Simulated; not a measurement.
# Tl3Pd3Gd3, r2SCAN: a self-consistent calculation at fixed positions

Program: an electronic-structure code (development build), plane waves with its own PAW datasets. The cell matches entry 1523616 of the Crystallography Open Database, at 0.981 times its volume per atom.

## Input

Lengths are in Å, energies in eV and positions fractional. Keys for the starting density, mixing and convergence are left out.

```yaml
crystal:
  lattice:
    - [3.858555, 6.683209, 0.0]
    - [-3.858555, 6.683209, 0.0]
    - [0.0, 0.0, 3.783033]
  atoms:
    - { symbol: Tl, position: [0.245, 0.755, 0.0] }
    - { symbol: Tl, position: [0.755, 0.0, 0.0] }
    - { symbol: Tl, position: [0.0, 0.245, 0.0] }
    - { symbol: Pd, position: [0.0, 0.0, 0.5], spin: 1.0 }
    - { symbol: Pd, position: [0.3333, 0.3334, 0.0], spin: 1.0 }
    - { symbol: Pd, position: [0.6667, 0.6666, 0.0], spin: 1.0 }
    - { symbol: Gd, position: [0.585, 0.415, 0.5], spin: 7.0 }
    - { symbol: Gd, position: [0.415, 0.0, 0.5], spin: 7.0 }
    - { symbol: Gd, position: [0.0, 0.585, 0.5], spin: 7.0 }
kpoints:
  mp_grid: { grid: [3, 3, 5], shift: [0.0, 0.0, 0.5] }
magnetization:
  spin_polarized: true
  magnetic_field: -15.01
scf:
  occupations: { method: fermi_dirac }
hamiltonian:
  pseudopotentials: { kind: paw }
  xc: r2scan
basis:
  ecutwfc: 500
```

## Result

- Free energy: -83377.7012 eV per cell, -9264.1890 eV per atom (its zero depends on the PAW datasets)
- Energy extrapolated to zero smearing: -83377.6307 eV per cell
- Valence electrons: 147
- k-points at the start of the run: 12
- Spin: collinear
- Total spin moment of the cell: about -22.0 μB

Electrons near each atom are the smooth valence density's integral over a sphere (radii in Å: Tl 1.40, Pd 1.40, Gd 1.40). The spheres may overlap, only waves up to 11 Å⁻¹ are summed, and the values aren't ionic charges. The spin moments are the program's own, from other spheres that don't overlap.

| Atom | Electrons | Spin moment, μB |
|---|---|---|
| Tl 1 | 11.52 | 0.00 |
| Tl 2 | 11.52 | 0.00 |
| Tl 3 | 11.52 | 0.00 |
| Pd 4 | 17.60 | 0.00 |
| Pd 5 | 17.40 | 0.04 |
| Pd 6 | 17.40 | 0.04 |
| Gd 7 | 15.69 | -7.10 |
| Gd 8 | 15.69 | -7.10 |
| Gd 9 | 15.69 | -7.10 |

Long-wave Fourier components of the smooth valence density, as its integral over the cell times exp(-iG·r), in electrons:

| h k l | d, Å | Re | Im |
|---|---|---|---|
| 0 1 0 | 6.683 | 0.62 | 0.00 |
| 1 0 0 | 6.683 | 0.64 | 0.00 |
| 1 1 0 | 6.683 | 0.64 | 0.00 |
| 1 2 0 | 3.859 | 17.7 | -6.72 |
| 1 -1 0 | 3.859 | 17.7 | -6.72 |
| 2 1 0 | 3.859 | 17.7 | 6.72 |
| 0 0 1 | 3.783 | 2.48 | 0.00 |
| 0 2 0 | 3.342 | 14.5 | 0.00 |
| 2 0 0 | 3.342 | 14.4 | 0.00 |
| 2 2 0 | 3.342 | 14.4 | 0.00 |
| 0 1 1 | 3.292 | -8.98 | 0.00 |
| 0 1 -1 | 3.292 | -8.98 | 0.00 |
| 1 0 1 | 3.292 | -8.96 | 0.00 |
| 1 0 -1 | 3.292 | -8.96 | 0.00 |

This state isn't known to be the ground state.
